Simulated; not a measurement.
# Y8Sb6, r2SCAN: a self-consistent calculation at fixed positions

Program: an electronic-structure code (development build), plane waves with its own PAW datasets. The cell matches entry 1538040 of the Crystallography Open Database, at 1.034 times its volume per atom.

## Input

Lengths are in Å, energies in eV and positions fractional. Keys for the starting density, mixing and convergence are left out.

```yaml
crystal:
  lattice:
    - [-4.57618262, 4.57618262, 4.57618262]
    - [4.57618262, -4.57618262, 4.57618262]
    - [4.57618262, 4.57618262, -4.57618262]
  atoms:
    - { symbol: "Y", position: [0.148, 0.148, 0.148] }
    - { symbol: "Y", position: [0.852, 0.5, 0.0] }
    - { symbol: "Y", position: [0.5, 0.0, 0.352] }
    - { symbol: "Y", position: [0.0, 0.852, 0.5] }
    - { symbol: "Y", position: [0.352, 0.5, 0.0] }
    - { symbol: "Y", position: [0.648, 0.648, 0.648] }
    - { symbol: "Y", position: [0.0, 0.352, 0.5] }
    - { symbol: "Y", position: [0.5, 0.0, 0.852] }
    - { symbol: Sb, position: [0.25, 0.625, 0.375] }
    - { symbol: Sb, position: [0.375, 0.25, 0.625] }
    - { symbol: Sb, position: [0.75, 0.875, 0.125] }
    - { symbol: Sb, position: [0.125, 0.75, 0.875] }
    - { symbol: Sb, position: [0.625, 0.375, 0.25] }
    - { symbol: Sb, position: [0.875, 0.125, 0.75] }
kpoints:
  mp_grid: { grid: [3, 3, 3], shift: [0.5, 0.5, 0.5] }
magnetization:
  spin_polarized: false
scf:
  occupations: { method: gaussian, width: 0.0199 }
  lower_state_search: "off"
hamiltonian:
  pseudopotentials: { kind: paw }
  xc: r2scan
basis:
  ecutwfc: 500
```

## Result

- Free energy: -69889.2114 eV per cell, -4992.0865 eV per atom (its zero depends on the PAW datasets)
- Energy extrapolated to zero smearing: -69889.2104 eV per cell
- Valence electrons: 178
- k-points at the start of the run: 4
- Spin: not polarised

Electrons near each atom are the smooth valence density's integral over a sphere (radii in Å: Y 1.40, Sb 1.40). The spheres may overlap, only waves up to 11 Å⁻¹ are summed, and the values aren't ionic charges.

| Atom | Electrons |
|---|---|
| Y 1 | 8.87 |
| Y 2 | 8.87 |
| Y 3 | 8.87 |
| Y 4 | 8.87 |
| Y 5 | 8.87 |
| Y 6 | 8.87 |
| Y 7 | 8.87 |
| Y 8 | 8.87 |
| Sb 9 | 13.33 |
| Sb 10 | 13.33 |
| Sb 11 | 13.33 |
| Sb 12 | 13.33 |
| Sb 13 | 13.33 |
| Sb 14 | 13.33 |

Long-wave Fourier components of the smooth valence density, as the integral over the cell of the density times exp(-iG·r), in electrons:

| h k l | d, Å | Re | Im |
|---|---|---|---|
| 0 1 1 | 3.736 | 4.37 | 17.2 |
| 0 1 -2 | 3.736 | 4.37 | 17.2 |
| 0 2 -1 | 3.736 | -4.37 | 17.2 |
| 1 0 1 | 3.736 | 4.37 | 17.2 |
| 1 0 -2 | 3.736 | -4.37 | -17.2 |
| 1 1 0 | 3.736 | 4.37 | 17.2 |
| 1 1 -2 | 3.736 | -4.37 | -17.2 |
| 1 -2 0 | 3.736 | 4.37 | 17.2 |
| 1 -2 1 | 3.736 | -4.37 | -17.2 |
| 2 0 -1 | 3.736 | 4.37 | -17.2 |
| 2 -1 0 | 3.736 | -4.37 | 17.2 |
| 2 -1 -1 | 3.736 | -4.37 | 17.2 |
| 0 0 2 | 3.236 | -2.77 | 0.00 |
| 0 2 0 | 3.236 | -2.77 | 0.00 |

This state isn't known to be the ground state.
